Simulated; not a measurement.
# V2Cl6, PBE: a self-consistent calculation at fixed positions

Program: an electronic-structure code (development build), plane waves with its own PAW datasets. The cell is a known structure type with other elements put in, at an estimated volume. It was generated, and needn't be a real material.

## Input

Lengths are in Å, energies in eV and positions fractional. Keys for the starting density, mixing and convergence are left out.

```yaml
crystal:
  lattice:
    - [3.519259, 6.095535, 0.0]
    - [-3.519259, 6.095535, 0.0]
    - [0.0, 0.0, 3.99444]
  atoms:
    - { symbol: V, position: [0.3333, 0.3334, 0.25] }
    - { symbol: V, position: [0.6666, 0.6667, 0.75] }
    - { symbol: Cl, position: [0.3882, 0.9136, 0.25] }
    - { symbol: Cl, position: [0.0864, 0.3018, 0.75] }
    - { symbol: Cl, position: [0.6982, 0.3882, 0.25] }
    - { symbol: Cl, position: [0.6118, 0.0864, 0.75] }
    - { symbol: Cl, position: [0.9136, 0.6982, 0.25] }
    - { symbol: Cl, position: [0.3018, 0.6118, 0.75] }
kpoints:
  mp_grid: { grid: [3, 3, 5], shift: [0.0, 0.0, 0.5] }
magnetization:
  spin_polarized: false
scf:
  occupations: { method: fermi_dirac, width: 0.0152 }
  lower_state_search: "off"
hamiltonian:
  pseudopotentials: { kind: paw }
  xc: pbe
basis:
  ecutwfc: 420
```

## Result

- Free energy: -12305.6782 eV per cell, -1538.2098 eV per atom (its zero depends on the PAW datasets)
- Energy extrapolated to zero smearing: -12305.6652 eV per cell
- Valence electrons: 68
- k-points at the start of the run: 15
- Spin: not polarised

Electrons near each atom are the smooth valence density's integral over a sphere (radii in Å: V 1.40, Cl 1.28). The spheres may overlap, only waves up to 11 Å⁻¹ are summed, and the values aren't ionic charges.

| Atom | Electrons |
|---|---|
| V 1 | 11.50 |
| V 2 | 11.50 |
| Cl 3 | 6.14 |
| Cl 4 | 6.14 |
| Cl 5 | 6.14 |
| Cl 6 | 6.14 |
| Cl 7 | 6.14 |
| Cl 8 | 6.14 |

Long-wave Fourier components of the smooth valence density, as the integral over the cell of the density times exp(-iG·r), in electrons:

| h k l | d, Å | Re | Im |
|---|---|---|---|
| 0 1 0 | 6.096 | -13.9 | 0.00 |
| 1 0 0 | 6.096 | -13.9 | 0.00 |
| 1 1 0 | 6.096 | -13.9 | 0.00 |
| 1 -1 0 | 3.519 | 8.56 | 0.01 |
| 1 2 0 | 3.519 | 8.56 | -0.01 |
| 2 1 0 | 3.519 | 8.56 | 0.01 |
| 0 1 1 | 3.341 | -8.64 | 0.00 |
| 0 1 -1 | 3.341 | 8.64 | 0.00 |
| 1 0 1 | 3.341 | -8.64 | 0.00 |
| 1 0 -1 | 3.341 | 8.64 | 0.00 |
| 1 1 1 | 3.341 | 8.64 | 0.00 |
| 1 1 -1 | 3.341 | -8.64 | 0.00 |
| 0 2 0 | 3.048 | -9.31 | 0.01 |
| 2 0 0 | 3.048 | -9.31 | 0.00 |

This state isn't known to be the ground state.
